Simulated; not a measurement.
# Bi4Nd2Au2, PBE: a self-consistent calculation at fixed positions

Program: an electronic-structure code (development build), plane waves with its own PAW datasets. The cell is strained, with displaced atoms. It was generated, and needn't be a real material.

## Input

Lengths are in Å, energies in eV and positions fractional. Keys for the starting density, mixing and convergence are left out.

```yaml
crystal:
  lattice:
    - [4.652351, 0.03204, -0.001591]
    - [0.03204, 4.647131, 0.035909]
    - [-0.003408, 0.076928, 9.997747]
  atoms:
    - { symbol: Bi, position: [0.2967, 0.235792, 0.812052], spin: 0.0 }
    - { symbol: Bi, position: [0.786995, 0.723373, 0.185092], spin: 0.0 }
    - { symbol: Nd, position: [0.739982, 0.739161, 0.75904], spin: 3.0 }
    - { symbol: Nd, position: [0.271493, 0.242848, 0.23838], spin: -3.0 }
    - { symbol: Bi, position: [0.693991, 0.283222, 0.5178], spin: 0.0 }
    - { symbol: Bi, position: [0.257749, 0.79219, 0.493278], spin: 0.0 }
    - { symbol: Au, position: [0.733206, 0.247492, 0.995149], spin: 0.0 }
    - { symbol: Au, position: [0.248775, 0.737301, 0.002195], spin: 0.0 }
kpoints:
  mp_grid: { grid: [4, 4, 2], shift: [0.0, 0.5, 0.5] }
magnetization:
  spin_polarized: true
scf:
  occupations: { method: fermi_dirac }
hamiltonian:
  pseudopotentials: { kind: paw }
  xc: pbe
basis:
  ecutwfc: 420
```

## Result

- Free energy: -90551.0788 eV per cell, -11318.8848 eV per atom (its zero depends on the PAW datasets)
- Energy extrapolated to zero smearing: -90550.9250 eV per cell
- Valence electrons: 126
- k-points at the start of the run: 16
- Spin: collinear
- Total spin moment of the cell: about 0.0 μB

Electrons near each atom are the smooth valence density's integral over a sphere (radii in Å: Bi 1.40, Nd 1.40, Au 1.40). The spheres may overlap, only waves up to 11 Å⁻¹ are summed, and the values aren't ionic charges. The spin moments are the program's own, from other spheres that don't overlap.

| Atom | Electrons | Spin moment, μB |
|---|---|---|
| Bi 1 | 12.94 | -0.01 |
| Bi 2 | 12.92 | 0.02 |
| Nd 3 | 11.58 | 3.36 |
| Nd 4 | 11.56 | -3.39 |
| Bi 5 | 12.89 | 0.00 |
| Bi 6 | 12.88 | 0.01 |
| Au 7 | 17.85 | 0.00 |
| Au 8 | 17.84 | 0.00 |

Long-wave Fourier components of the smooth valence density, as its integral over the cell times exp(-iG·r), in electrons:

| h k l | d, Å | Re | Im |
|---|---|---|---|
| 0 0 1 | 9.997 | 20.9 | 1.39 |
| 0 0 2 | 4.998 | 17.9 | -1.69 |
| 1 0 0 | 4.652 | -8.52 | -0.50 |
| 0 1 0 | 4.646 | -1.47 | -0.29 |
| 0 1 1 | 4.239 | 1.35 | 1.12 |
| 1 0 -1 | 4.219 | 4.00 | 5.52 |
| 1 0 1 | 4.216 | 0.75 | -4.16 |
| 0 1 -1 | 4.189 | -5.11 | -1.07 |
| 0 1 2 | 3.430 | 9.60 | 2.57 |
| 1 0 -2 | 3.407 | -14.6 | 1.91 |
| 1 0 2 | 3.404 | 9.07 | -3.44 |
| 0 1 -2 | 3.377 | -8.80 | -1.90 |
| 0 0 3 | 3.332 | -10.7 | 1.90 |
| 1 1 0 | 3.310 | 10.4 | 3.21 |

This state isn't known to be the ground state. An open f shell has many self-consistent states, and a run often ends in a higher one.
